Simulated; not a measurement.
# V2As2, PBE +U: a self-consistent calculation at fixed positions

Program: an electronic-structure code (development build), plane waves with its own PAW datasets. The cell is a known structure type with other elements put in, then strained and with its atoms displaced. It was generated, and needn't be a real material.

## Input

Lengths are in Å, energies in eV and positions fractional. Keys for the starting density, mixing and convergence are left out.

```yaml
crystal:
  lattice:
    - [1.62043, 2.802935, -0.01475]
    - [-1.638416, 2.813318, -0.021868]
    - [0.013921, -0.041352, 6.42723]
  atoms:
    - { symbol: V, position: [0.926417, 0.98027, 0.991067] }
    - { symbol: V, position: [0.123454, 0.883678, 0.504933] }
    - { symbol: As, position: [0.305198, 0.277316, 0.259493] }
    - { symbol: As, position: [0.64961, 0.695872, 0.774641] }
kpoints:
  mp_grid: { grid: [6, 6, 3], shift: [0.5, 0.5, 0.5] }
magnetization:
  spin_polarized: true
  magnetic_field: -2.12
scf:
  occupations: { method: fermi_dirac, width: 0.109 }
hamiltonian:
  pseudopotentials: { kind: paw }
  xc: pbe
  hubbard: { projectors: atomic, sites: [{ species: V, l: d, u_eff: 1.73 }] }
basis:
  ecutwfc: 420
```

## Result

- Free energy: -15533.2279 eV per cell, -3883.3070 eV per atom (its zero depends on the PAW datasets)
- Energy extrapolated to zero smearing: -15533.1742 eV per cell
- Valence electrons: 56
- k-points at the start of the run: 54
- Spin: collinear
- Total spin moment of the cell: about -2.5 μB

Electrons near each atom are the smooth valence density's integral over a sphere (radii in Å: V 1.40, As 1.40). The spheres may overlap, only waves up to 11 Å⁻¹ are summed, and the values aren't ionic charges. The spin moments are the program's own, from other spheres that don't overlap.

| Atom | Electrons | Spin moment, μB |
|---|---|---|
| V 1 | 12.79 | -0.89 |
| V 2 | 12.56 | -1.20 |
| As 3 | 14.55 | 0.09 |
| As 4 | 14.83 | 0.06 |

Long-wave Fourier components of the smooth valence density, as its integral over the cell times exp(-iG·r), in electrons:

| h k l | d, Å | Re | Im |
|---|---|---|---|
| 0 0 1 | 6.427 | 1.28 | 0.88 |
| 0 0 2 | 3.213 | -2.99 | 4.98 |
| 0 1 0 | 2.826 | 9.08 | 5.99 |
| 1 0 0 | 2.811 | 3.85 | -3.32 |
| 1 1 0 | 2.808 | 0.79 | 0.88 |
| 0 1 -1 | 2.597 | 19.1 | -1.39 |
| 1 1 -1 | 2.585 | -13.2 | -0.28 |
| 1 0 -1 | 2.578 | 16.4 | 11.9 |
| 0 1 1 | 2.578 | -16.0 | -3.03 |
| 1 0 1 | 2.573 | -15.0 | 8.54 |
| 1 1 1 | 2.561 | 9.95 | 6.39 |
| 0 0 3 | 2.142 | -2.13 | 2.29 |
| 0 1 -2 | 2.133 | 15.5 | 5.98 |
| 1 1 -2 | 2.128 | 20.8 | 7.30 |

This state isn't known to be the ground state.
